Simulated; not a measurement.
# CuBr, PBE with spin-orbit coupling: a self-consistent calculation at fixed positions

Program: an electronic-structure code (development build), plane waves with its own PAW datasets. The cell matches entry 9008841 of the Crystallography Open Database, at 1.041 times its volume per atom.

## Input

Lengths are in Å, energies in eV and positions fractional. Keys for the starting density, mixing and convergence are left out.

```yaml
crystal:
  lattice:
    - [0.0, 2.883962, 2.883962]
    - [2.883962, 0.0, 2.883962]
    - [2.883962, 2.883962, 0.0]
  atoms:
    - { symbol: Cu, position: [0.0, 0.0, 0.0] }
    - { symbol: Br, position: [0.25, 0.25, 0.25] }
kpoints:
  mp_grid: { grid: [5, 5, 5], shift: [0.0, 0.0, 0.0] }
magnetization:
  noncollinear: true
  spin_orbit: true
scf:
  occupations: { method: fermi_dirac }
hamiltonian:
  pseudopotentials: { kind: paw_fr }
  xc: pbe
basis:
  ecutwfc: 420
```

## Result

- Free energy: -9409.5497 eV per cell, -4704.7749 eV per atom (its zero depends on the PAW datasets)
- Energy extrapolated to zero smearing: -9409.5479 eV per cell
- Valence electrons: 26
- k-points at the start of the run: 10
- Spin: spinor wavefunctions, with every site's spin moment under 0.01 μB

Electrons near each atom are the smooth valence density's integral over a sphere (radii in Å: Cu 1.40, Br 1.40). The spheres may overlap, only waves up to 11 Å⁻¹ are summed, and the values aren't ionic charges.

| Atom | Electrons |
|---|---|
| Cu 1 | 18.36 |
| Br 2 | 6.14 |

Long-wave Fourier components of the smooth valence density, as its integral over the cell times exp(-iG·r), in electrons:

| h k l | d, Å | Re | Im |
|---|---|---|---|
| 0 0 1 | 3.330 | 15.2 | -3.36 |
| 0 1 0 | 3.330 | 15.2 | -3.36 |
| 1 0 0 | 3.330 | 15.2 | -3.36 |
| 1 1 1 | 3.330 | 15.2 | 3.36 |
| 0 1 1 | 2.884 | 11.7 | 0.00 |
| 1 0 1 | 2.884 | 11.7 | 0.00 |
| 1 1 0 | 2.884 | 11.7 | 0.00 |
| 0 1 -1 | 2.039 | 12.5 | 0.00 |
| 1 0 -1 | 2.039 | 12.5 | 0.00 |
| 1 1 2 | 2.039 | 12.5 | 0.00 |
| 1 2 1 | 2.039 | 12.5 | 0.00 |
| 1 -1 0 | 2.039 | 12.5 | 0.00 |
| 2 1 1 | 2.039 | 12.5 | 0.00 |
| 0 1 2 | 1.739 | 10.2 | 0.22 |

This state isn't known to be the ground state.
